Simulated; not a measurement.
# In4O8Zn2, r2SCAN: a self-consistent calculation at fixed positions

Program: an electronic-structure code (development build), plane waves with its own PAW datasets. The cell is a known structure type with other elements put in, at an estimated volume. It was generated, and needn't be a real material.

## Input

Lengths are in Å, energies in eV and positions fractional. Keys for the starting density, mixing and convergence are left out.

```yaml
crystal:
  lattice:
    - [0.0, 4.457774, 4.457774]
    - [4.457774, 0.0, 4.457774]
    - [4.457774, 4.457774, 0.0]
  atoms:
    - { symbol: In, position: [0.625, 0.625, 0.625] }
    - { symbol: In, position: [0.125, 0.625, 0.625] }
    - { symbol: In, position: [0.625, 0.625, 0.125] }
    - { symbol: In, position: [0.625, 0.125, 0.625] }
    - { symbol: O, position: [0.865, 0.865, 0.865] }
    - { symbol: O, position: [0.845, 0.385, 0.385] }
    - { symbol: O, position: [0.865, 0.865, 0.405] }
    - { symbol: O, position: [0.385, 0.845, 0.385] }
    - { symbol: O, position: [0.405, 0.865, 0.865] }
    - { symbol: O, position: [0.385, 0.385, 0.385] }
    - { symbol: O, position: [0.865, 0.405, 0.865] }
    - { symbol: O, position: [0.385, 0.385, 0.845] }
    - { symbol: Zn, position: [0.0, 0.0, 0.0] }
    - { symbol: Zn, position: [0.25, 0.25, 0.25] }
kpoints:
  mp_grid: { grid: [4, 4, 4], shift: [0.0, 0.0, 0.0] }
magnetization:
  spin_polarized: false
scf:
  occupations: { method: cold, width: 0.0485 }
  lower_state_search: "off"
hamiltonian:
  pseudopotentials: { kind: paw }
  xc: r2scan
basis:
  ecutwfc: 500
```

## Result

- Free energy: -33650.7333 eV per cell, -2403.6238 eV per atom (its zero depends on the PAW datasets)
- Energy extrapolated to zero smearing: -33650.7333 eV per cell
- Valence electrons: 124
- k-points at the start of the run: 8
- Spin: not polarised

Electrons near each atom are the smooth valence density's integral over a sphere (radii in Å: In 1.40, O 0.95, Zn 1.40). The spheres may overlap, only waves up to 11 Å⁻¹ are summed, and the values aren't ionic charges.

| Atom | Electrons |
|---|---|
| In 1 | 11.79 |
| In 2 | 11.79 |
| In 3 | 11.79 |
| In 4 | 11.79 |
| O 5 | 5.75 |
| O 6 | 5.75 |
| O 7 | 5.75 |
| O 8 | 5.75 |
| O 9 | 5.75 |
| O 10 | 5.75 |
| O 11 | 5.75 |
| O 12 | 5.75 |
| Zn 13 | 11.20 |
| Zn 14 | 11.20 |

Long-wave Fourier components of the smooth valence density, as its integral over the cell times exp(-iG·r), in electrons:

| h k l | d, Å | Re | Im |
|---|---|---|---|
| 0 0 1 | 5.147 | -7.29 | 7.29 |
| 0 1 0 | 5.147 | -7.29 | 7.29 |
| 1 0 0 | 5.147 | -7.29 | 7.29 |
| 1 1 1 | 5.147 | -7.29 | -7.29 |
| 0 1 -1 | 3.152 | 17.7 | 0.00 |
| 1 0 -1 | 3.152 | 17.7 | 0.00 |
| 1 1 2 | 3.152 | 17.7 | 0.00 |
| 1 2 1 | 3.152 | 17.7 | 0.00 |
| 1 -1 0 | 3.152 | 17.7 | 0.00 |
| 2 1 1 | 3.152 | 17.7 | 0.00 |
| 0 1 2 | 2.688 | 16.8 | 16.8 |
| 0 2 1 | 2.688 | 16.8 | 16.8 |
| 1 0 2 | 2.688 | 16.8 | 16.8 |
| 1 1 -1 | 2.688 | 16.8 | -16.8 |

This state isn't known to be the ground state.
